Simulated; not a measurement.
# HCd2Ce, a composed functional: a self-consistent calculation at fixed positions

Program: an electronic-structure code (development build), plane waves with its own PAW datasets. The cell is a known structure type with other elements put in, then strained and with its atoms displaced. It was generated, and needn't be a real material.

## Input

Lengths are in Å, energies in eV and positions fractional. Keys for the starting density, mixing and convergence are left out.

```yaml
crystal:
  lattice:
    - [-0.000349, 3.071901, 3.073619]
    - [3.075675, -0.002446, 3.075715]
    - [3.072946, 3.071268, 0.000284]
  atoms:
    - { symbol: H, position: [0.939972, 0.089631, 0.944656] }
    - { symbol: Cd, position: [0.264412, 0.274141, 0.225535] }
    - { symbol: Cd, position: [0.690955, 0.760948, 0.727964] }
    - { symbol: Ce, position: [0.482778, 0.486545, 0.528979] }
kpoints:
  mp_grid: { grid: [5, 5, 5], shift: [0.0, 0.5, 0.0] }
magnetization:
  spin_polarized: false
scf:
  occupations: { method: fermi_dirac }
  lower_state_search: "off"
hamiltonian:
  pseudopotentials: { kind: paw }
  xc: { exchange: { slater: 0.32, rpbe: 0.68 }, correlation: pbe }
basis:
  ecutwfc: 420
```

## Result

- Free energy: -22911.4029 eV per cell, -5727.8507 eV per atom (its zero depends on the PAW datasets)
- Energy extrapolated to zero smearing: -22911.3352 eV per cell
- Valence electrons: 53
- k-points at the start of the run: 63
- Spin: not polarised

Electrons near each atom are the smooth valence density's integral over a sphere (radii in Å: H 0.66, Cd 1.40, Ce 1.40). The spheres may overlap, only waves up to 11 Å⁻¹ are summed, and the values aren't ionic charges.

| Atom | Electrons |
|---|---|
| H 1 | 0.51 |
| Cd 2 | 19.39 |
| Cd 3 | 19.42 |
| Ce 4 | 10.08 |

Long-wave Fourier components of the smooth valence density, as its integral over the cell times exp(-iG·r), in electrons:

| h k l | d, Å | Re | Im |
|---|---|---|---|
| 0 1 0 | 3.552 | -6.52 | -0.76 |
| 1 0 0 | 3.549 | -11.9 | -1.32 |
| 1 1 1 | 3.549 | 2.45 | 1.43 |
| 0 0 1 | 3.548 | -4.92 | 1.37 |
| 1 1 0 | 3.075 | -20.9 | 0.03 |
| 0 1 1 | 3.075 | -21.9 | -1.59 |
| 1 0 1 | 3.073 | -20.3 | -7.51 |
| 1 2 1 | 2.175 | 21.6 | 1.28 |
| 1 -1 0 | 2.175 | 21.6 | 5.33 |
| 0 1 -1 | 2.174 | 21.7 | -4.92 |
| 1 0 -1 | 2.173 | 22.0 | 0.49 |
| 2 1 1 | 2.173 | 19.3 | 5.99 |
| 1 1 2 | 2.172 | 20.9 | 6.06 |
| 0 2 1 | 1.855 | 0.54 | -0.29 |

This state isn't known to be the ground state.
